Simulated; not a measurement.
# KErTe2, PBE: a self-consistent calculation at fixed positions

Program: an electronic-structure code (development build), plane waves with its own PAW datasets. The cell is strained, with displaced atoms. It was generated, and needn't be a real material.

## Input

Lengths are in Å, energies in eV and positions fractional. Keys for the starting density, mixing and convergence are left out.

```yaml
crystal:
  lattice:
    - [2.273739, 3.938637, -0.012994]
    - [-2.290555, 3.948345, -0.008715]
    - [-0.002244, -2.651983, 8.374342]
  atoms:
    - { symbol: K, position: [0.46278, 0.48162, 0.511338] }
    - { symbol: Er, position: [0.946605, 0.045016, 0.073155] }
    - { symbol: Te, position: [0.303646, 0.197104, 0.767042] }
    - { symbol: Te, position: [0.689823, 0.826125, 0.253298] }
kpoints:
  mp_grid: { grid: [5, 5, 2], shift: [0.5, 0.5, 0.5] }
magnetization:
  spin_polarized: false
scf:
  occupations: { method: fermi_dirac }
  lower_state_search: "off"
hamiltonian:
  pseudopotentials: { kind: paw }
  xc: pbe
basis:
  ecutwfc: 420
```

## Result

- Free energy: -27587.7876 eV per cell, -6896.9469 eV per atom (its zero depends on the PAW datasets)
- Energy extrapolated to zero smearing: -27587.4576 eV per cell
- Valence electrons: 63
- k-points at the start of the run: 25
- Spin: not polarised

Electrons near each atom are the smooth valence density's integral over a sphere (radii in Å: K 1.40, Er 1.40, Te 1.40). The spheres may overlap, only waves up to 11 Å⁻¹ are summed, and the values aren't ionic charges.

| Atom | Electrons |
|---|---|
| K 1 | 7.88 |
| Er 2 | 19.88 |
| Te 3 | 14.05 |
| Te 4 | 14.28 |

Long-wave Fourier components of the smooth valence density, as its integral over the cell times exp(-iG·r), in electrons:

| h k l | d, Å | Re | Im |
|---|---|---|---|
| 0 0 1 | 8.367 | 11.5 | -8.55 |
| 0 0 2 | 4.184 | -6.95 | -11.6 |
| 0 1 0 | 3.909 | 19.0 | -5.97 |
| 1 1 -1 | 3.899 | 6.80 | 5.59 |
| 1 0 0 | 3.893 | 1.69 | 3.98 |
| 0 1 -1 | 3.776 | 1.85 | 4.24 |
| 1 0 -1 | 3.767 | -4.08 | 11.8 |
| 1 1 0 | 3.756 | -0.36 | 4.11 |
| 1 1 -2 | 3.347 | 33.9 | 16.9 |
| 0 1 1 | 3.346 | 36.0 | -12.9 |
| 1 0 1 | 3.332 | 39.6 | -1.79 |
| 0 1 -2 | 3.110 | -2.26 | 6.97 |
| 1 0 -2 | 3.108 | 4.84 | 13.0 |
| 1 1 1 | 3.093 | 8.68 | -7.24 |

This state isn't known to be the ground state.
